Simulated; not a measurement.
# SbCs, r2SCAN: a self-consistent calculation at fixed positions

Program: an electronic-structure code (development build), plane waves with its own PAW datasets. The cell is a known structure type with other elements put in, at an estimated volume. It was generated, and needn't be a real material.

## Input

Lengths are in Å, energies in eV and positions fractional. Keys for the starting density, mixing and convergence are left out.

```yaml
crystal:
  lattice:
    - [0.0, 3.532811, 3.532811]
    - [3.532811, 0.0, 3.532811]
    - [3.532811, 3.532811, 0.0]
  atoms:
    - { symbol: Sb, position: [0.0, 0.0, 0.0] }
    - { symbol: Cs, position: [0.5, 0.5, 0.5] }
kpoints:
  mp_grid: { grid: [5, 5, 5], shift: [0.0, 0.0, 0.0] }
magnetization:
  spin_polarized: false
scf:
  occupations: { method: cold, width: 0.2493 }
  lower_state_search: "off"
hamiltonian:
  pseudopotentials: { kind: paw }
  xc: r2scan
basis:
  ecutwfc: 500
```

## Result

- Free energy: -12183.9305 eV per cell, -6091.9652 eV per atom (its zero depends on the PAW datasets)
- Energy extrapolated to zero smearing: -12183.9248 eV per cell
- Valence electrons: 24
- k-points at the start of the run: 10
- Spin: not polarised

Electrons near each atom are the smooth valence density's integral over a sphere (radii in Å: Sb 1.40, Cs 1.40). The spheres may overlap, only waves up to 11 Å⁻¹ are summed, and the values aren't ionic charges.

| Atom | Electrons |
|---|---|
| Sb 1 | 13.01 |
| Cs 2 | 6.72 |

Long-wave Fourier components of the smooth valence density, as the integral over the cell of the density times exp(-iG·r), in electrons:

| h k l | d, Å | Re | Im |
|---|---|---|---|
| 0 0 1 | 4.079 | 6.22 | 0.00 |
| 0 1 0 | 4.079 | 6.22 | 0.00 |
| 1 0 0 | 4.079 | 6.22 | 0.00 |
| 1 1 1 | 4.079 | 6.22 | 0.00 |
| 0 1 1 | 3.533 | 14.0 | 0.00 |
| 1 0 1 | 3.533 | 14.0 | 0.00 |
| 1 1 0 | 3.533 | 14.0 | 0.00 |
| 0 1 -1 | 2.498 | 9.29 | 0.00 |
| 1 0 -1 | 2.498 | 9.29 | 0.00 |
| 1 1 2 | 2.498 | 9.29 | 0.00 |
| 1 2 1 | 2.498 | 9.29 | 0.00 |
| 1 -1 0 | 2.498 | 9.29 | 0.00 |
| 2 1 1 | 2.498 | 9.29 | 0.00 |
| 0 1 2 | 2.130 | 5.35 | 0.00 |

This state isn't known to be the ground state.
